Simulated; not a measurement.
# Na2W2, PBE with spin-orbit coupling: a self-consistent calculation at fixed positions

Program: an electronic-structure code (development build), plane waves with its own PAW datasets. The cell is a known structure type with other elements put in, at an estimated volume. It was generated, and needn't be a real material.

## Input

Lengths are in Å, energies in eV and positions fractional. Keys for the starting density, mixing and convergence are left out.

```yaml
crystal:
  lattice:
    - [2.46963688, 2.46963688, 4.93927376]
    - [4.93927376, 2.46963688, 2.46963688]
    - [2.46963688, 4.93927376, 2.46963688]
  atoms:
    - { symbol: Na, position: [0.0, 0.0, 0.0] }
    - { symbol: Na, position: [0.5, 0.5, 0.5] }
    - { symbol: W, position: [0.25, 0.25, 0.25], spin: 1, spin_axis: [0.40825, 0.8165, 0.40825] }
    - { symbol: W, position: [0.75, 0.75, 0.75], spin: 1, spin_axis: [0.40825, 0.8165, 0.40825] }
kpoints:
  mp_grid: { grid: [6, 6, 6], shift: [0.5, 0.5, 0.5] }
magnetization:
  noncollinear: true
  spin_orbit: true
scf:
  occupations: { method: fermi_dirac }
hamiltonian:
  pseudopotentials: { kind: paw_fr }
  xc: pbe
basis:
  ecutwfc: 420
```

## Result

- Free energy: -23777.6250 eV per cell, -5944.4062 eV per atom (its zero depends on the PAW datasets)
- Energy extrapolated to zero smearing: -23777.5558 eV per cell
- Valence electrons: 46
- k-points at the start of the run: 63
- Spin: spinor wavefunctions, with every site's spin moment under 0.01 μB

Electrons near each atom are the smooth valence density's integral over a sphere (radii in Å: Na 1.40, W 1.40). The spheres may overlap, only waves up to 11 Å⁻¹ are summed, and the values aren't ionic charges.

| Atom | Electrons |
|---|---|
| Na 1 | 9.51 |
| Na 2 | 9.51 |
| W 3 | 12.26 |
| W 4 | 12.26 |

Long-wave Fourier components of the smooth valence density, as its integral over the cell times exp(-iG·r), in electrons:

| h k l | d, Å | Re | Im |
|---|---|---|---|
| 0 1 1 | 2.852 | -0.78 | 0.00 |
| 1 0 1 | 2.852 | -0.78 | 0.00 |
| 1 1 0 | 2.852 | -0.78 | 0.00 |
| 2 2 2 | 2.852 | -0.79 | 0.00 |
| 1 1 2 | 2.470 | 23.2 | 0.00 |
| 2 1 1 | 2.470 | 23.2 | 0.00 |
| 1 2 1 | 2.470 | 23.2 | 0.00 |
| 3 2 3 | 1.746 | 15.3 | 0.00 |
| 0 1 -1 | 1.746 | 15.3 | 0.00 |
| 1 0 -1 | 1.746 | 15.3 | 0.00 |
| 2 3 3 | 1.746 | 15.3 | 0.00 |
| 1 -1 0 | 1.746 | 15.3 | 0.00 |
| 3 3 2 | 1.746 | 15.3 | 0.00 |
| 0 0 2 | 1.489 | 4.28 | 0.00 |

This state isn't known to be the ground state.
